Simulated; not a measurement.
# Ba4As4Zn2, a composed functional: a self-consistent calculation at fixed positions

Program: an electronic-structure code (development build), plane waves with its own PAW datasets. The cell matches entry 4315625 of the Crystallography Open Database, at 0.985 times its volume per atom.

## Input

Lengths are in Å, energies in eV and positions fractional. Keys for the starting density, mixing and convergence are left out.

```yaml
crystal:
  lattice:
    - [-6.66637071, 3.42199401, 3.25432725]
    - [6.66637071, -3.42199401, 3.25432725]
    - [6.66637071, 3.42199401, -3.25432725]
  atoms:
    - { symbol: Ba, position: [0.30525, 0.36058, 0.66583] }
    - { symbol: Ba, position: [0.69475, 0.63942, 0.33417] }
    - { symbol: Ba, position: [0.19475, 0.86058, 0.05533] }
    - { symbol: Ba, position: [0.80525, 0.13942, 0.94467] }
    - { symbol: As, position: [0.2974, 0.10827, 0.40567] }
    - { symbol: As, position: [0.7026, 0.89173, 0.59433] }
    - { symbol: As, position: [0.2026, 0.60827, 0.81087] }
    - { symbol: As, position: [0.7974, 0.39173, 0.18913] }
    - { symbol: Zn, position: [0.25, 0.75, 0.5] }
    - { symbol: Zn, position: [0.75, 0.25, 0.5] }
kpoints:
  mp_grid: { grid: [4, 3, 3], shift: [0.5, 0.5, 0.0] }
magnetization:
  spin_polarized: false
scf:
  occupations: { method: gaussian, width: 0.0252 }
  lower_state_search: "off"
hamiltonian:
  pseudopotentials: { kind: paw }
  xc: { exchange: { pbe: 0.13, slater: 0.87 }, correlation: pbe }
basis:
  ecutwfc: 420
```

## Result

- Free energy: -48456.2868 eV per cell, -4845.6287 eV per atom (its zero depends on the PAW datasets)
- Energy extrapolated to zero smearing: -48456.2868 eV per cell
- Valence electrons: 124
- k-points at the start of the run: 18
- Spin: not polarised

Electrons near each atom are the smooth valence density's integral over a sphere (radii in Å: Ba 1.40, As 1.40, Zn 1.40). The spheres may overlap, only waves up to 11 Å⁻¹ are summed, and the values aren't ionic charges.

| Atom | Electrons |
|---|---|
| Ba 1 | 7.35 |
| Ba 2 | 7.35 |
| Ba 3 | 7.35 |
| Ba 4 | 7.35 |
| As 5 | 14.04 |
| As 6 | 14.04 |
| As 7 | 14.04 |
| As 8 | 14.04 |
| Zn 9 | 11.36 |
| Zn 10 | 11.36 |

Long-wave Fourier components of the smooth valence density, as the integral over the cell of the density times exp(-iG·r), in electrons:

| h k l | d, Å | Re | Im |
|---|---|---|---|
| 1 -1 -1 | 6.666 | 28.0 | 0.00 |
| 0 0 1 | 6.089 | -27.6 | 0.00 |
| 1 -1 0 | 6.089 | -27.6 | 0.00 |
| 0 1 1 | 3.850 | -25.2 | 0.00 |
| 1 0 -2 | 3.850 | -25.2 | 0.00 |
| 1 -2 0 | 3.850 | 25.2 | 0.00 |
| 2 -1 -1 | 3.850 | 25.2 | 0.00 |
| 1 -1 -2 | 3.727 | -17.9 | 0.00 |
| 2 -2 -1 | 3.727 | -17.9 | 0.00 |
| 1 -1 1 | 3.422 | -31.4 | 0.00 |
| 2 -2 -2 | 3.333 | -36.8 | 0.00 |
| 1 1 -1 | 3.254 | 40.7 | 0.00 |
| 0 0 2 | 3.044 | 11.7 | 0.00 |
| 2 -2 0 | 3.044 | 11.7 | 0.00 |

This state isn't known to be the ground state.
